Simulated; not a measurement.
# Ru2TbSi2, r2SCAN +U: a self-consistent calculation at fixed positions

Program: an electronic-structure code (development build), plane waves with its own PAW datasets. The cell matches entry 1537708 of the Crystallography Open Database, at 0.991 times its volume per atom.

## Input

Lengths are in Å, energies in eV and positions fractional. Keys for the starting density, mixing and convergence are left out.

```yaml
crystal:
  lattice:
    - [-2.05752771, 2.05752771, 4.74507358]
    - [2.05752771, -2.05752771, 4.74507358]
    - [2.05752771, 2.05752771, -4.74507358]
  atoms:
    - { symbol: Ru, position: [0.75, 0.25, 0.5] }
    - { symbol: Ru, position: [0.25, 0.75, 0.5] }
    - { symbol: Tb, position: [0.0, 0.0, 0.0] }
    - { symbol: Si, position: [0.371, 0.371, 0.0] }
    - { symbol: Si, position: [0.629, 0.629, 0.0] }
kpoints:
  mp_grid: { grid: [5, 5, 6], shift: [0.5, 0.5, 0.0] }
magnetization:
  spin_polarized: true
scf:
  occupations: { method: gaussian, width: 0.0738 }
hamiltonian:
  pseudopotentials: { kind: paw }
  xc: r2scan
  hubbard:
    projectors: all-electron-ortho-atomic
    sites:
      - { species: Ru, l: d, u_eff: 1.03 }
      - { species: Tb, l: f, u_eff: 2.38 }
basis:
  ecutwfc: 500
```

## Result

- Free energy: -23019.2363 eV per cell, -4603.8473 eV per atom (its zero depends on the PAW datasets)
- Energy extrapolated to zero smearing: -23019.2346 eV per cell
- Valence electrons: 59
- k-points at the start of the run: 76 (the crystal's symmetry wasn't imposed)
- Spin: collinear
- Total spin moment of the cell: about 6.1 μB

Electrons near each atom are the smooth valence density's integral over a sphere (radii in Å: Ru 1.40, Tb 1.40, Si 1.40). The spheres may overlap, only waves up to 11 Å⁻¹ are summed, and the values aren't ionic charges. The spin moments are the program's own, from other spheres that don't overlap.

| Atom | Electrons | Spin moment, μB |
|---|---|---|
| Ru 1 | 15.62 | -0.04 |
| Ru 2 | 15.62 | -0.04 |
| Tb 3 | 16.69 | 6.09 |
| Si 4 | 4.10 | -0.01 |
| Si 5 | 4.10 | -0.01 |

Long-wave Fourier components of the smooth valence density, as its integral over the cell times exp(-iG·r), in electrons:

| h k l | d, Å | Re | Im |
|---|---|---|---|
| 1 1 -1 | 4.745 | -11.3 | 0.00 |
| 0 1 0 | 3.775 | 10.9 | 0.00 |
| 0 1 -1 | 3.775 | 10.9 | 0.00 |
| 1 0 0 | 3.775 | 10.9 | 0.00 |
| 1 0 -1 | 3.775 | 10.9 | 0.00 |
| 0 0 1 | 2.910 | -5.71 | 0.00 |
| 1 -1 0 | 2.910 | -5.70 | 0.00 |
| 1 2 -2 | 2.508 | 10.7 | 0.00 |
| 1 2 -1 | 2.508 | 10.7 | 0.00 |
| 2 1 -2 | 2.508 | 10.7 | 0.00 |
| 2 1 -1 | 2.508 | 10.7 | 0.00 |
| 0 2 -1 | 2.481 | 25.4 | 0.00 |
| 1 1 0 | 2.481 | 25.4 | 0.00 |
| 1 1 -2 | 2.481 | 25.4 | 0.00 |

This state isn't known to be the ground state. An open f shell has many self-consistent states, and a run often ends in a higher one.
